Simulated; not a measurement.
# Zn8Th2, a composed functional: a self-consistent calculation at fixed positions

Program: an electronic-structure code (development build), plane waves with its own PAW datasets. The cell is disordered. It was generated, and needn't be a real material.

## Input

Lengths are in Å, energies in eV and positions fractional. Keys for the starting density, mixing and convergence are left out.

```yaml
crystal:
  lattice:
    - [5.607637, 0.721004, 0.207532]
    - [0.059094, 5.294762, 0.435227]
    - [-1.297271, 0.299465, 6.40763]
  atoms:
    - { symbol: Zn, position: [0.219289, 0.143624, 0.093918] }
    - { symbol: Zn, position: [0.556454, 0.80109, 0.30972] }
    - { symbol: Zn, position: [0.509823, 0.351824, 0.302106] }
    - { symbol: Zn, position: [0.282059, 0.868949, 0.558888] }
    - { symbol: Zn, position: [0.468409, 0.844042, 0.928292] }
    - { symbol: Zn, position: [0.602551, 0.123608, 0.659526] }
    - { symbol: Zn, position: [0.493107, 0.382187, 0.924612] }
    - { symbol: Zn, position: [0.932483, 0.149213, 0.33756] }
    - { symbol: Th, position: [0.984254, 0.450185, 0.687148] }
    - { symbol: Th, position: [0.021864, 0.661794, 0.168468] }
kpoints:
  mp_grid: { grid: [3, 4, 3], shift: [0.5, 0.5, 0.5] }
magnetization:
  spin_polarized: false
scf:
  occupations: { method: gaussian, width: 0.0781 }
  lower_state_search: "off"
hamiltonian:
  pseudopotentials: { kind: paw }
  xc: { exchange: { pbe: 0.3, b88: 0.7 }, correlation: vwn5 }
basis:
  ecutwfc: 420
```

## Result

- Free energy: -53623.1890 eV per cell, -5362.3189 eV per atom (its zero depends on the PAW datasets)
- Energy extrapolated to zero smearing: -53623.1789 eV per cell
- Valence electrons: 120
- k-points at the start of the run: 18
- Spin: not polarised

Electrons near each atom are the smooth valence density's integral over a sphere (radii in Å: Zn 1.40, Th 1.40). The spheres may overlap, only waves up to 11 Å⁻¹ are summed, and the values aren't ionic charges.

| Atom | Electrons |
|---|---|
| Zn 1 | 11.76 |
| Zn 2 | 11.57 |
| Zn 3 | 11.57 |
| Zn 4 | 11.48 |
| Zn 5 | 11.54 |
| Zn 6 | 11.48 |
| Zn 7 | 11.50 |
| Zn 8 | 11.57 |
| Th 9 | 8.59 |
| Th 10 | 8.64 |

Long-wave Fourier components of the smooth valence density, as the integral over the cell of the density times exp(-iG·r), in electrons:

| h k l | d, Å | Re | Im |
|---|---|---|---|
| 0 0 1 | 6.394 | 0.29 | -12.6 |
| 1 0 0 | 5.514 | -24.0 | -8.64 |
| 0 1 0 | 5.201 | 10.7 | -8.87 |
| 1 0 -1 | 4.593 | -7.38 | -2.19 |
| 0 1 1 | 4.365 | -8.49 | -2.22 |
| 1 1 0 | 4.136 | 1.47 | -9.57 |
| 1 0 1 | 3.855 | -7.01 | -14.7 |
| 0 1 -1 | 3.770 | -6.72 | -0.93 |
| 1 -1 0 | 3.509 | -9.22 | -1.89 |
| 1 1 -1 | 3.494 | -3.73 | 4.04 |
| 1 1 1 | 3.452 | -15.9 | -3.75 |
| 1 -1 -1 | 3.394 | 11.8 | 17.2 |
| 0 0 2 | 3.197 | -5.81 | 4.56 |
| 1 0 -2 | 3.003 | 9.31 | 0.28 |

This state isn't known to be the ground state.
